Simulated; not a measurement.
# Zr2Ga2O6, r2SCAN: a self-consistent calculation at fixed positions

Program: an electronic-structure code (development build), plane waves with its own PAW datasets. The cell is a known structure type with other elements put in, at an estimated volume. It was generated, and needn't be a real material.

## Input

Lengths are in Å, energies in eV and positions fractional. Keys for the starting density, mixing and convergence are left out.

```yaml
crystal:
  lattice:
    - [5.296907, 0.0, 0.0]
    - [-2.648453, 4.587256, 0.0]
    - [0.0, -3.058167, 5.786313]
  atoms:
    - { symbol: Zr, position: [0.0, 0.0, 0.0] }
    - { symbol: Zr, position: [0.5, 0.0, 0.5] }
    - { symbol: Ga, position: [0.25, 0.5, 0.75] }
    - { symbol: Ga, position: [0.75, 0.5, 0.25] }
    - { symbol: O, position: [0.5195, 0.5, 0.75] }
    - { symbol: O, position: [0.25, 0.7695, 0.75] }
    - { symbol: O, position: [0.9805, 0.2305, 0.75] }
    - { symbol: O, position: [0.4805, 0.5, 0.25] }
    - { symbol: O, position: [0.75, 0.2305, 0.25] }
    - { symbol: O, position: [0.0195, 0.7695, 0.25] }
kpoints:
  mp_grid: { grid: [4, 5, 3], shift: [0.0, 0.0, 0.5] }
magnetization:
  spin_polarized: false
scf:
  occupations: { method: methfessel_paxton, width: 0.0241 }
  lower_state_search: "off"
hamiltonian:
  pseudopotentials: { kind: paw }
  xc: r2scan
basis:
  ecutwfc: 500
```

## Result

- Free energy: -19367.4349 eV per cell, -1936.7435 eV per atom (its zero depends on the PAW datasets)
- Energy extrapolated to zero smearing: -19367.4350 eV per cell
- Valence electrons: 86
- k-points at the start of the run: 31
- Spin: not polarised

Electrons near each atom are the smooth valence density's integral over a sphere (radii in Å: Zr 1.40, Ga 1.40, O 0.95). The spheres may overlap, only waves up to 11 Å⁻¹ are summed, and the values aren't ionic charges.

| Atom | Electrons |
|---|---|
| Zr 1 | 9.60 |
| Zr 2 | 9.60 |
| Ga 3 | 18.25 |
| Ga 4 | 18.25 |
| O 5 | 6.10 |
| O 6 | 6.10 |
| O 7 | 6.10 |
| O 8 | 6.10 |
| O 9 | 6.10 |
| O 10 | 6.10 |

Long-wave Fourier components of the smooth valence density, as its integral over the cell times exp(-iG·r), in electrons:

| h k l | d, Å | Re | Im |
|---|---|---|---|
| 1 0 -1 | 4.056 | -13.1 | 0.00 |
| 1 -1 1 | 4.056 | -13.1 | 0.00 |
| 0 1 0 | 4.056 | -13.1 | 0.00 |
| 1 0 1 | 3.152 | 37.8 | 0.00 |
| 0 1 -2 | 3.152 | 37.8 | 0.00 |
| 1 -1 -1 | 3.152 | 37.8 | 0.00 |
| 0 0 2 | 2.893 | -33.5 | 0.00 |
| 1 0 -2 | 2.768 | 0.02 | 0.00 |
| 1 -2 1 | 2.648 | 16.5 | 0.00 |
| 2 -1 0 | 2.648 | 16.5 | 0.00 |
| 1 1 -1 | 2.648 | 16.5 | 0.00 |
| 1 1 0 | 2.408 | 17.2 | 0.00 |
| 2 -1 1 | 2.408 | -17.2 | 0.00 |
| 2 -1 -1 | 2.408 | 17.2 | 0.00 |

This state isn't known to be the ground state.
